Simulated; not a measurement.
# KErS2, a composed functional: a self-consistent calculation at fixed positions

Program: an electronic-structure code (development build), plane waves with its own PAW datasets. The cell matches entry 2020014 of the Crystallography Open Database, at 1.046 times its volume per atom.

## Input

Lengths are in Å, energies in eV and positions fractional. Keys for the starting density, mixing and convergence are left out.

```yaml
crystal:
  lattice:
    - [2.026849, 3.510603, 0.0]
    - [-2.026849, 3.510603, 0.0]
    - [-2.026849, 1.170198, 7.398539]
  atoms:
    - { symbol: K, position: [0.0, 0.0, 0.0] }
    - { symbol: Er, position: [0.5, 0.0, 0.5], spin: 3.0 }
    - { symbol: S, position: [0.23407, 0.53186, 0.70221] }
    - { symbol: S, position: [0.76593, 0.46814, 0.29779] }
kpoints:
  mp_grid: { grid: [3, 3, 1], shift: [0, 0, 0] }
magnetization:
  spin_polarized: true
scf:
  occupations: { method: methfessel_paxton, width: 0.0223 }
hamiltonian:
  pseudopotentials: { kind: paw }
  xc: { preset: r2scan0, exx: 0.087 }
basis:
  ecutwfc: 500
```

## Result

The hybrid ran on the mesh above. Its free energy and density were then corrected to a 5×5×3 mesh, by adding the change that an r2SCAN run showed between the two meshes.

- Free energy: -15460.7864 eV per cell, -3865.1966 eV per atom (its zero depends on the PAW datasets)
- Valence electrons: 43
- Spin: collinear
- Total spin moment of the cell: about 3.0 μB

Electrons near each atom are the smooth valence density's integral over a sphere (radii in Å: K 1.40, Er 1.40, S 1.32). The spheres may overlap, only waves up to 11 Å⁻¹ are summed, and the values aren't ionic charges. The spin moments are the program's own, from other spheres that don't overlap.

| Atom | Electrons | Spin moment, μB |
|---|---|---|
| K 1 | 7.85 | 0.00 |
| Er 2 | 19.68 | 2.99 |
| S 3 | 5.40 | -0.01 |
| S 4 | 5.40 | -0.01 |

Long-wave Fourier components of the smooth valence density, as its integral over the cell times exp(-iG·r), in electrons:

| h k l | d, Å | Re | Im |
|---|---|---|---|
| 0 0 1 | 7.399 | -15.3 | 0.00 |
| 0 0 2 | 3.699 | 16.0 | 0.00 |
| 1 1 0 | 3.467 | -9.19 | 0.00 |
| 1 0 0 | 3.467 | -9.18 | 0.00 |
| 0 1 1 | 3.467 | -9.18 | 0.00 |
| 1 0 -1 | 3.347 | 14.5 | 0.00 |
| 1 1 1 | 3.347 | 14.5 | 0.00 |
| 0 1 0 | 3.347 | 14.5 | 0.00 |
| 1 1 -1 | 2.967 | 24.1 | 0.00 |
| 0 1 2 | 2.967 | 24.1 | 0.00 |
| 1 0 1 | 2.967 | 24.1 | 0.00 |
| 1 0 -2 | 2.754 | -6.68 | 0.00 |
| 0 1 -1 | 2.754 | -6.68 | 0.00 |
| 1 1 2 | 2.754 | -6.68 | 0.00 |

This state isn't known to be the ground state. A hybrid can settle in a wrong state on a partly filled d or f shell, so these values are doubtful.
